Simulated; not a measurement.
# InNMn3, a composed functional: a self-consistent calculation at fixed positions

Program: an electronic-structure code (development build), plane waves with its own PAW datasets. The cell is a known structure type with other elements put in, at an estimated volume. It was generated, and needn't be a real material.

## Input

Lengths are in Å, energies in eV and positions fractional. Keys for the starting density, mixing and convergence are left out.

```yaml
crystal:
  lattice:
    - [4.141696, 0.0, 0.0]
    - [0.0, 4.141696, 0.0]
    - [0.0, 0.0, 4.141696]
  atoms:
    - { symbol: In, position: [0.0, 0.0, 0.0] }
    - { symbol: "N", position: [0.5, 0.5, 0.5] }
    - { symbol: Mn, position: [0.5, 0.5, 0.0] }
    - { symbol: Mn, position: [0.0, 0.5, 0.5] }
    - { symbol: Mn, position: [0.5, 0.0, 0.5] }
kpoints:
  mp_grid: { grid: [4, 4, 4], shift: [0.0, 0.0, 0.0] }
magnetization:
  spin_polarized: false
scf:
  occupations: { method: fermi_dirac, width: 0.0737 }
  lower_state_search: "off"
hamiltonian:
  pseudopotentials: { kind: paw }
  xc: { exchange: r2scan, correlation: pbesol }
basis:
  ecutwfc: 500
```

## Result

- Free energy: -17726.9887 eV per cell, -3545.3977 eV per atom (its zero depends on the PAW datasets)
- Energy extrapolated to zero smearing: -17726.8855 eV per cell
- Valence electrons: 63
- k-points at the start of the run: 10
- Spin: not polarised

Electrons near each atom are the smooth valence density's integral over a sphere (radii in Å: In 1.40, N 1.02, Mn 1.40). The spheres may overlap, only waves up to 11 Å⁻¹ are summed, and the values aren't ionic charges.

| Atom | Electrons |
|---|---|
| In 1 | 11.53 |
| N 2 | 4.93 |
| Mn 3 | 14.51 |
| Mn 4 | 14.51 |
| Mn 5 | 14.51 |

Long-wave Fourier components of the smooth valence density, as its integral over the cell times exp(-iG·r), in electrons:

| h k l | d, Å | Re | Im |
|---|---|---|---|
| 0 0 1 | 4.142 | -6.67 | 0.00 |
| 0 1 0 | 4.142 | -6.67 | 0.00 |
| 1 0 0 | 4.142 | -6.67 | 0.00 |
| 0 1 1 | 2.929 | 0.38 | 0.00 |
| 0 1 -1 | 2.929 | 0.38 | 0.00 |
| 1 0 1 | 2.929 | 0.38 | 0.00 |
| 1 0 -1 | 2.929 | 0.38 | 0.00 |
| 1 1 0 | 2.929 | 0.38 | 0.00 |
| 1 -1 0 | 2.929 | 0.38 | 0.00 |
| 1 1 1 | 2.391 | 29.8 | 0.00 |
| 1 1 -1 | 2.391 | 29.8 | 0.00 |
| 1 -1 1 | 2.391 | 29.8 | 0.00 |
| 1 -1 -1 | 2.391 | 29.8 | 0.00 |
| 0 0 2 | 2.071 | 30.5 | 0.00 |

This state isn't known to be the ground state.
